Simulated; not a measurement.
# F6CaPb, PBE: a self-consistent calculation at fixed positions

Program: an electronic-structure code (development build), plane waves with its own PAW datasets. The cell is strained, with displaced atoms. It was generated, and needn't be a real material.

## Input

Lengths are in Å, energies in eV and positions fractional. Keys for the starting density, mixing and convergence are left out.

```yaml
crystal:
  lattice:
    - [-0.001815, 4.212011, 4.197426]
    - [4.250462, -0.017501, 4.213113]
    - [4.226436, 4.203672, 0.006525]
  atoms:
    - { symbol: F, position: [0.745145, 0.245698, 0.252622] }
    - { symbol: F, position: [0.245017, 0.746676, 0.266076] }
    - { symbol: F, position: [0.240455, 0.7545, 0.749601] }
    - { symbol: F, position: [0.745703, 0.251844, 0.76618] }
    - { symbol: F, position: [0.246837, 0.247599, 0.749527] }
    - { symbol: F, position: [0.730697, 0.747415, 0.270858] }
    - { symbol: Ca, position: [0.492148, 0.503221, 0.50502] }
    - { symbol: Pb, position: [0.011473, 0.992751, 0.994334] }
kpoints:
  mp_grid: { grid: [4, 4, 4], shift: [0.0, 0.5, 0.5] }
magnetization:
  spin_polarized: false
scf:
  occupations: { method: fermi_dirac }
  lower_state_search: "off"
hamiltonian:
  pseudopotentials: { kind: paw }
  xc: pbe
basis:
  ecutwfc: 420
```

## Result

- Free energy: -18577.5200 eV per cell, -2322.1900 eV per atom (its zero depends on the PAW datasets)
- Energy extrapolated to zero smearing: -18577.5200 eV per cell
- Valence electrons: 66
- k-points at the start of the run: 32
- Spin: not polarised

Electrons near each atom are the smooth valence density's integral over a sphere (radii in Å: F 0.96, Ca 1.40, Pb 1.40). The spheres may overlap, only waves up to 11 Å⁻¹ are summed, and the values aren't ionic charges.

| Atom | Electrons |
|---|---|
| F 1 | 6.68 |
| F 2 | 6.71 |
| F 3 | 6.72 |
| F 4 | 6.70 |
| F 5 | 6.72 |
| F 6 | 6.70 |
| Ca 7 | 9.03 |
| Pb 8 | 12.04 |

Long-wave Fourier components of the smooth valence density, as its integral over the cell times exp(-iG·r), in electrons:

| h k l | d, Å | Re | Im |
|---|---|---|---|
| 0 1 0 | 4.894 | 2.87 | 0.60 |
| 1 0 0 | 4.870 | 2.27 | -1.07 |
| 1 1 1 | 4.867 | 3.23 | 0.09 |
| 0 0 1 | 4.857 | 1.73 | 0.60 |
| 0 1 1 | 4.239 | 29.0 | -1.33 |
| 1 0 1 | 4.216 | 29.1 | 1.26 |
| 1 1 0 | 4.202 | 29.0 | -0.14 |
| 1 -1 0 | 2.999 | 1.95 | -0.65 |
| 1 2 1 | 2.992 | 1.97 | -1.23 |
| 1 1 2 | 2.981 | 2.09 | 1.19 |
| 0 1 -1 | 2.980 | 2.07 | -1.83 |
| 1 0 -1 | 2.977 | 2.00 | -0.95 |
| 2 1 1 | 2.973 | 1.96 | 0.11 |
| 0 2 1 | 2.562 | 1.17 | 1.17 |

This state isn't known to be the ground state.
